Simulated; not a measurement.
# Co4B2, HSE06: a self-consistent calculation at fixed positions

Program: an electronic-structure code (development build), plane waves with its own PAW datasets. The cell is a known structure type with other elements put in, then strained and with its atoms displaced. It was generated, and needn't be a real material.

## Input

Lengths are in Å, energies in eV and positions fractional. Keys for the starting density, mixing and convergence are left out.

```yaml
crystal:
  lattice:
    - [2.848079, 0.029236, -0.01115]
    - [0.044874, 4.546847, -0.075548]
    - [-0.016822, -0.07426, 4.341855]
  atoms:
    - { symbol: Co, position: [0.940052, 0.35848, 0.254174] }
    - { symbol: Co, position: [0.448538, 0.116886, 0.733159] }
    - { symbol: Co, position: [0.983422, 0.669893, 0.739684] }
    - { symbol: Co, position: [0.443029, 0.839779, 0.231181] }
    - { symbol: B, position: [0.830064, 0.007378, 0.037133] }
    - { symbol: B, position: [0.504309, 0.468212, 0.569935] }
kpoints:
  mp_grid: { grid: [4, 3, 3], shift: [0, 0, 0] }
magnetization:
  spin_polarized: false
scf:
  occupations: { method: fermi_dirac, width: 0.0167 }
hamiltonian:
  pseudopotentials: { kind: paw }
  xc: hse06
basis:
  ecutwfc: 420
```

## Result

The hybrid ran on the mesh above. Its free energy and density were then corrected to a 6×4×4 mesh, by adding the change that a PBE run showed between the two meshes.

- Free energy: -20803.0716 eV per cell, -3467.1786 eV per atom (its zero depends on the PAW datasets)
- Valence electrons: 74
- k-points at the start of the run: 19
- Spin: not polarised

Electrons near each atom are the smooth valence density's integral over a sphere (radii in Å: Co 1.39, B 1.15). The spheres may overlap, only waves up to 11 Å⁻¹ are summed, and the values aren't ionic charges.

| Atom | Electrons |
|---|---|
| Co 1 | 17.23 |
| Co 2 | 17.46 |
| Co 3 | 17.52 |
| Co 4 | 17.47 |
| B 5 | 4.20 |
| B 6 | 3.79 |

Long-wave Fourier components of the smooth valence density, as the integral over the cell of the density times exp(-iG·r), in electrons:

| h k l | d, Å | Re | Im |
|---|---|---|---|
| 0 1 0 | 4.544 | 2.48 | 3.53 |
| 0 0 1 | 4.340 | -1.00 | 0.41 |
| 0 1 -1 | 3.193 | 5.07 | -1.60 |
| 0 1 1 | 3.087 | 1.41 | 5.47 |
| 1 0 0 | 2.848 | -0.25 | -1.12 |
| 1 1 0 | 2.435 | -20.8 | -6.92 |
| 1 -1 0 | 2.392 | -26.8 | -7.05 |
| 1 0 -1 | 2.389 | -2.78 | 0.49 |
| 1 0 1 | 2.373 | 2.74 | 0.47 |
| 0 2 0 | 2.272 | -9.80 | 0.72 |
| 0 0 2 | 2.170 | -39.3 | -6.28 |
| 1 1 -1 | 2.146 | 32.7 | 8.31 |
| 1 -1 1 | 2.105 | 28.7 | 10.9 |
| 1 1 1 | 2.102 | -30.4 | -11.0 |

This state isn't known to be the ground state. Spin polarisation was switched off, and a magnetic state may lie much lower.
